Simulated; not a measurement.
# O2B2, BLYP: a self-consistent calculation at fixed positions

Program: an electronic-structure code (development build), plane waves with its own PAW datasets. The cell is a known structure type with other elements put in, at an estimated volume. It was generated, and needn't be a real material.

## Input

Lengths are in Å, energies in eV and positions fractional. Keys for the starting density, mixing and convergence are left out.

```yaml
crystal:
  lattice:
    - [1.456675, 2.523031, 0.0]
    - [-1.456675, 2.523031, 0.0]
    - [0.0, 0.0, 3.520658]
  atoms:
    - { symbol: O, position: [0.3333, 0.3334, 0.25] }
    - { symbol: O, position: [0.6666, 0.6667, 0.75] }
    - { symbol: B, position: [0.0, 0.0, 0.0] }
    - { symbol: B, position: [0.0, 0.0, 0.5] }
kpoints:
  mp_grid: { grid: [7, 7, 5], shift: [0.0, 0.0, 0.0] }
magnetization:
  spin_polarized: false
scf:
  occupations: { method: gaussian, width: 0.2009 }
  lower_state_search: "off"
hamiltonian:
  pseudopotentials: { kind: paw }
  xc: blyp
basis:
  ecutwfc: 420
```

## Result

- Free energy: -1443.4070 eV per cell, -360.8517 eV per atom (its zero depends on the PAW datasets)
- Energy extrapolated to zero smearing: -1443.3869 eV per cell
- Valence electrons: 18
- k-points at the start of the run: 48
- Spin: not polarised

Electrons near each atom are the smooth valence density's integral over a sphere (radii in Å: O 0.95, B 1.15). The spheres may overlap, only waves up to 11 Å⁻¹ are summed, and the values aren't ionic charges.

| Atom | Electrons |
|---|---|
| O 1 | 5.72 |
| O 2 | 5.72 |
| B 3 | 3.09 |
| B 4 | 3.09 |

Long-wave Fourier components of the smooth valence density, as its integral over the cell times exp(-iG·r), in electrons:

| h k l | d, Å | Re | Im |
|---|---|---|---|
| 0 1 0 | 2.523 | -1.95 | 0.00 |
| 1 0 0 | 2.523 | -1.95 | 0.00 |
| 1 1 0 | 2.523 | -1.95 | 0.00 |
| 0 1 1 | 2.051 | -5.43 | 0.00 |
| 0 1 -1 | 2.051 | 5.43 | 0.00 |
| 1 0 1 | 2.051 | -5.43 | 0.00 |
| 1 0 -1 | 2.051 | 5.43 | 0.00 |
| 1 1 1 | 2.051 | 5.43 | 0.00 |
| 1 1 -1 | 2.051 | -5.43 | 0.00 |
| 0 0 2 | 1.760 | -4.80 | 0.00 |
| 1 -1 0 | 1.457 | 3.84 | 0.00 |
| 1 2 0 | 1.457 | 3.84 | 0.00 |
| 2 1 0 | 1.457 | 3.84 | 0.00 |
| 0 1 2 | 1.444 | 1.44 | 0.00 |

This state isn't known to be the ground state.
